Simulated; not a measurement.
# Ga2Si2Li2, a composed functional: a self-consistent calculation at fixed positions

Program: an electronic-structure code (development build), plane waves with its own PAW datasets. The cell is a known structure type with other elements put in, then strained and with its atoms displaced. It was generated, and needn't be a real material.

## Input

Lengths are in Å, energies in eV and positions fractional. Keys for the starting density, mixing and convergence are left out.

```yaml
crystal:
  lattice:
    - [4.067605, 0.050691, 0.038411]
    - [-1.989903, 3.462695, -0.021353]
    - [0.062406, -0.004028, 6.615584]
  atoms:
    - { symbol: Ga, position: [0.357729, 0.662845, 0.062028] }
    - { symbol: Ga, position: [0.583504, 0.385585, 0.525253] }
    - { symbol: Si, position: [0.272945, 0.671839, 0.443173] }
    - { symbol: Si, position: [0.716238, 0.378633, 0.9702] }
    - { symbol: Li, position: [0.003767, 0.022702, 0.244593] }
    - { symbol: Li, position: [0.030023, 0.009359, 0.730965] }
kpoints:
  mp_grid: { grid: [3, 3, 2], shift: [0, 0, 0] }
magnetization:
  spin_polarized: false
scf:
  occupations: { method: cold, width: 0.0187 }
hamiltonian:
  pseudopotentials: { kind: paw }
  xc:
    exchange: hjs_pbesol
    correlation: pbesol
    exx: { coeff: 0.327, omega: 0.259 }
basis:
  ecutwfc: 420
```

## Result

The hybrid ran on the mesh above. Its free energy and density were then corrected to a 5×5×3 mesh, by adding the change that a PBEsol run showed between the two meshes.

- Free energy: -9180.3209 eV per cell, -1530.0535 eV per atom (its zero depends on the PAW datasets)
- Valence electrons: 40
- k-points at the start of the run: 10
- Spin: not polarised

Electrons near each atom are the smooth valence density's integral over a sphere (radii in Å: Ga 1.40, Si 1.40, Li 1.40). The spheres may overlap, only waves up to 11 Å⁻¹ are summed, and the values aren't ionic charges.

| Atom | Electrons |
|---|---|
| Ga 1 | 12.36 |
| Ga 2 | 12.33 |
| Si 3 | 3.62 |
| Si 4 | 3.39 |
| Li 5 | 2.91 |
| Li 6 | 2.80 |

Long-wave Fourier components of the smooth valence density, as the integral over the cell of the density times exp(-iG·r), in electrons:

| h k l | d, Å | Re | Im |
|---|---|---|---|
| 0 0 1 | 6.615 | -0.81 | -3.15 |
| 1 0 0 | 3.552 | -11.4 | -3.23 |
| 0 1 0 | 3.487 | -10.4 | 1.84 |
| 1 -1 0 | 3.475 | 1.64 | -0.50 |
| 0 0 2 | 3.307 | 14.4 | -8.91 |
| 1 0 1 | 3.150 | -1.58 | -8.03 |
| 1 0 -1 | 3.109 | 6.13 | -9.82 |
| 1 -1 1 | 3.098 | -0.08 | 17.0 |
| 0 1 -1 | 3.087 | -2.39 | 10.8 |
| 0 1 1 | 3.083 | 6.28 | 12.3 |
| 1 -1 -1 | 3.055 | -11.3 | 13.2 |
| 1 0 2 | 2.440 | -16.6 | 4.93 |
| 1 -1 2 | 2.416 | -0.24 | -1.68 |
| 1 0 -2 | 2.402 | -10.3 | -5.32 |

This state isn't known to be the ground state.
